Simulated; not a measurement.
# Re2Ga2B2, r2SCAN: a self-consistent calculation at fixed positions

Program: an electronic-structure code (development build), plane waves with its own PAW datasets. The cell is a known structure type with other elements put in, then strained and with its atoms displaced. It was generated, and needn't be a real material.

## Input

Lengths are in Å, energies in eV and positions fractional. Keys for the starting density, mixing and convergence are left out.

```yaml
crystal:
  lattice:
    - [3.017261, 0.000564, 0.013709]
    - [0.000564, 3.016798, -0.000392]
    - [0.034565, -0.000987, 7.517073]
  atoms:
    - { symbol: Re, position: [0.753604, 0.751334, 0.729942] }
    - { symbol: Re, position: [0.267483, 0.254114, 0.268537] }
    - { symbol: Ga, position: [0.248769, 0.25628, 0.91723] }
    - { symbol: Ga, position: [0.724509, 0.755624, 0.085199] }
    - { symbol: B, position: [0.746973, 0.76788, 0.416814] }
    - { symbol: B, position: [0.248456, 0.24223, 0.587871] }
kpoints:
  mp_grid: { grid: [6, 6, 3], shift: [0.5, 0.0, 0.5] }
magnetization:
  spin_polarized: false
scf:
  occupations: { method: gaussian, width: 0.166 }
  lower_state_search: "off"
hamiltonian:
  pseudopotentials: { kind: paw }
  xc: r2scan
basis:
  ecutwfc: 500
```

## Result

- Free energy: -29652.5953 eV per cell, -4942.0992 eV per atom (its zero depends on the PAW datasets)
- Energy extrapolated to zero smearing: -29652.5626 eV per cell
- Valence electrons: 62
- k-points at the start of the run: 54
- Spin: not polarised

Electrons near each atom are the smooth valence density's integral over a sphere (radii in Å: Re 1.40, Ga 1.40, B 1.15). The spheres may overlap, only waves up to 11 Å⁻¹ are summed, and the values aren't ionic charges.

| Atom | Electrons |
|---|---|
| Re 1 | 14.03 |
| Re 2 | 14.01 |
| Ga 3 | 13.01 |
| Ga 4 | 13.06 |
| B 5 | 2.70 |
| B 6 | 2.71 |

Long-wave Fourier components of the smooth valence density, as its integral over the cell times exp(-iG·r), in electrons:

| h k l | d, Å | Re | Im |
|---|---|---|---|
| 0 0 1 | 7.517 | 13.1 | -0.11 |
| 0 0 2 | 3.758 | -7.88 | -0.40 |
| 1 0 0 | 3.017 | -2.16 | -0.07 |
| 0 1 0 | 3.017 | 0.05 | 0.00 |
| 1 0 1 | 2.809 | -6.26 | 1.54 |
| 0 1 -1 | 2.800 | 4.95 | -0.05 |
| 0 1 1 | 2.800 | -5.33 | -0.26 |
| 1 0 -1 | 2.791 | 4.05 | -2.05 |
| 0 0 3 | 2.506 | 4.52 | 0.08 |
| 1 0 2 | 2.363 | 15.0 | 0.73 |
| 0 1 -2 | 2.353 | -14.9 | 0.38 |
| 0 1 2 | 2.352 | 15.2 | -0.65 |
| 1 0 -2 | 2.342 | -15.0 | -1.16 |
| 1 1 0 | 2.134 | -25.8 | 0.19 |

This state isn't known to be the ground state.
